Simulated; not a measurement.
# Cd2P2S6, PBE: a self-consistent calculation at fixed positions

Program: an electronic-structure code (development build), plane waves with its own PAW datasets. The cell is strained, with displaced atoms. It was generated, and needn't be a real material.

## Input

Lengths are in Å, energies in eV and positions fractional. Keys for the starting density, mixing and convergence are left out.

```yaml
crystal:
  lattice:
    - [3.123056, 5.47138, -0.035136]
    - [-3.169525, 5.498209, -0.060001]
    - [-3.128081, 1.784343, 6.400724]
  atoms:
    - { symbol: Cd, position: [0.321743, 0.345659, 0.953519] }
    - { symbol: Cd, position: [0.62151, 0.695113, 0.005727] }
    - { symbol: P, position: [0.074496, 0.862071, 0.188982] }
    - { symbol: P, position: [0.933072, 0.097237, 0.819342] }
    - { symbol: S, position: [0.765069, 0.148301, 0.274186] }
    - { symbol: S, position: [0.109376, 0.496827, 0.288675] }
    - { symbol: S, position: [0.382974, 0.837066, 0.266227] }
    - { symbol: S, position: [0.228145, 0.90542, 0.749006] }
    - { symbol: S, position: [0.899528, 0.492322, 0.708287] }
    - { symbol: S, position: [0.6204, 0.170727, 0.723081] }
kpoints:
  mp_grid: { grid: [4, 4, 3], shift: [0.0, 0.5, 0.5] }
magnetization:
  spin_polarized: false
scf:
  occupations: { method: fermi_dirac, width: 0.0221 }
  lower_state_search: "off"
hamiltonian:
  pseudopotentials: { kind: paw }
  xc: pbe
basis:
  ecutwfc: 420
```

## Result

- Free energy: -23434.5236 eV per cell, -2343.4524 eV per atom (its zero depends on the PAW datasets)
- Energy extrapolated to zero smearing: -23434.5236 eV per cell
- Valence electrons: 86
- k-points at the start of the run: 24
- Spin: not polarised

Electrons near each atom are the smooth valence density's integral over a sphere (radii in Å: Cd 1.40, P 1.39, S 1.32). The spheres may overlap, only waves up to 11 Å⁻¹ are summed, and the values aren't ionic charges.

| Atom | Electrons |
|---|---|
| Cd 1 | 18.53 |
| Cd 2 | 18.64 |
| P 3 | 5.40 |
| P 4 | 5.91 |
| S 5 | 5.23 |
| S 6 | 5.38 |
| S 7 | 5.54 |
| S 8 | 5.70 |
| S 9 | 5.26 |
| S 10 | 5.66 |

Long-wave Fourier components of the smooth valence density, as its integral over the cell times exp(-iG·r), in electrons:

| h k l | d, Å | Re | Im |
|---|---|---|---|
| 0 0 1 | 6.428 | 33.6 | 4.37 |
| 1 1 0 | 5.299 | -7.09 | -1.29 |
| 0 1 1 | 5.248 | -1.21 | 2.40 |
| 1 0 0 | 5.231 | -12.0 | -3.79 |
| 0 1 0 | 4.795 | -8.60 | 1.06 |
| 1 0 -1 | 4.741 | -17.4 | -2.47 |
| 1 1 1 | 4.731 | -12.0 | -4.16 |
| 1 1 -1 | 3.653 | -9.59 | 0.67 |
| 1 0 1 | 3.604 | -15.5 | -4.33 |
| 0 1 2 | 3.591 | -7.07 | 0.85 |
| 0 0 2 | 3.214 | 6.75 | 7.25 |
| 0 1 -1 | 3.177 | -17.5 | 3.91 |
| 1 2 1 | 3.173 | 23.2 | 2.32 |
| 2 1 0 | 3.150 | 21.1 | 7.03 |

This state isn't known to be the ground state.
